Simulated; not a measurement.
# NaBaReO6, r2SCAN: a self-consistent calculation at fixed positions

Program: an electronic-structure code (development build), plane waves with its own PAW datasets. The cell is a crystal's, with a point defect. It was generated, and needn't be a real material.

## Input

Lengths are in Å, energies in eV and positions fractional. Keys for the starting density, mixing and convergence are left out.

```yaml
crystal:
  lattice:
    - [-0.047661, 4.195409, 4.196274]
    - [4.225999, -0.079738, 4.22835]
    - [4.155959, 4.157445, -0.009697]
  atoms:
    - { symbol: Na, position: [0.490337, 0.496094, 0.503712] }
    - { symbol: Ba, position: [0.751619, 0.752248, 0.75055] }
    - { symbol: Re, position: [0.001202, 0.993495, 0.997081] }
    - { symbol: O, position: [0.762359, 0.22962, 0.223534] }
    - { symbol: O, position: [0.231211, 0.775884, 0.220326] }
    - { symbol: O, position: [0.227872, 0.775009, 0.767996] }
    - { symbol: O, position: [0.7617, 0.226093, 0.78209] }
    - { symbol: O, position: [0.220163, 0.22916, 0.771472] }
    - { symbol: O, position: [0.777781, 0.772578, 0.229313] }
kpoints:
  mp_grid: { grid: [4, 4, 4], shift: [0.5, 0.5, 0.5] }
magnetization:
  spin_polarized: false
scf:
  occupations: { method: fermi_dirac }
  lower_state_search: "off"
hamiltonian:
  pseudopotentials: { kind: paw }
  xc: r2scan
basis:
  ecutwfc: 500
```

## Result

- Free energy: -21744.6667 eV per cell, -2416.0741 eV per atom (its zero depends on the PAW datasets)
- Energy extrapolated to zero smearing: -21744.5148 eV per cell
- Valence electrons: 70
- k-points at the start of the run: 32
- Spin: not polarised

Electrons near each atom are the smooth valence density's integral over a sphere (radii in Å: Na 1.40, Ba 1.40, Re 1.40, O 0.95). The spheres may overlap, only waves up to 11 Å⁻¹ are summed, and the values aren't ionic charges.

| Atom | Electrons |
|---|---|
| Na 1 | 8.51 |
| Ba 2 | 7.29 |
| Re 3 | 14.65 |
| O 4 | 5.56 |
| O 5 | 5.60 |
| O 6 | 5.63 |
| O 7 | 5.59 |
| O 8 | 5.59 |
| O 9 | 5.63 |

Long-wave Fourier components of the smooth valence density, as its integral over the cell times exp(-iG·r), in electrons:

| h k l | d, Å | Re | Im |
|---|---|---|---|
| 0 1 0 | 4.938 | 8.32 | 6.47 |
| 1 0 0 | 4.888 | 7.71 | 5.68 |
| 0 0 1 | 4.830 | 8.47 | 6.52 |
| 1 1 1 | 4.815 | 8.53 | -5.90 |
| 1 1 0 | 4.217 | 23.3 | 1.45 |
| 1 0 1 | 4.215 | 23.3 | 0.96 |
| 0 1 1 | 4.213 | 23.2 | 0.37 |
| 1 -1 0 | 3.022 | 9.73 | -0.68 |
| 0 1 -1 | 2.996 | 9.90 | 0.12 |
| 1 2 1 | 2.988 | 9.88 | 1.03 |
| 1 0 -1 | 2.973 | 9.64 | 0.48 |
| 2 1 1 | 2.967 | 9.71 | 1.38 |
| 1 1 2 | 2.939 | 9.76 | 0.08 |
| 1 -1 1 | 2.570 | -1.45 | 2.14 |

This state isn't known to be the ground state.
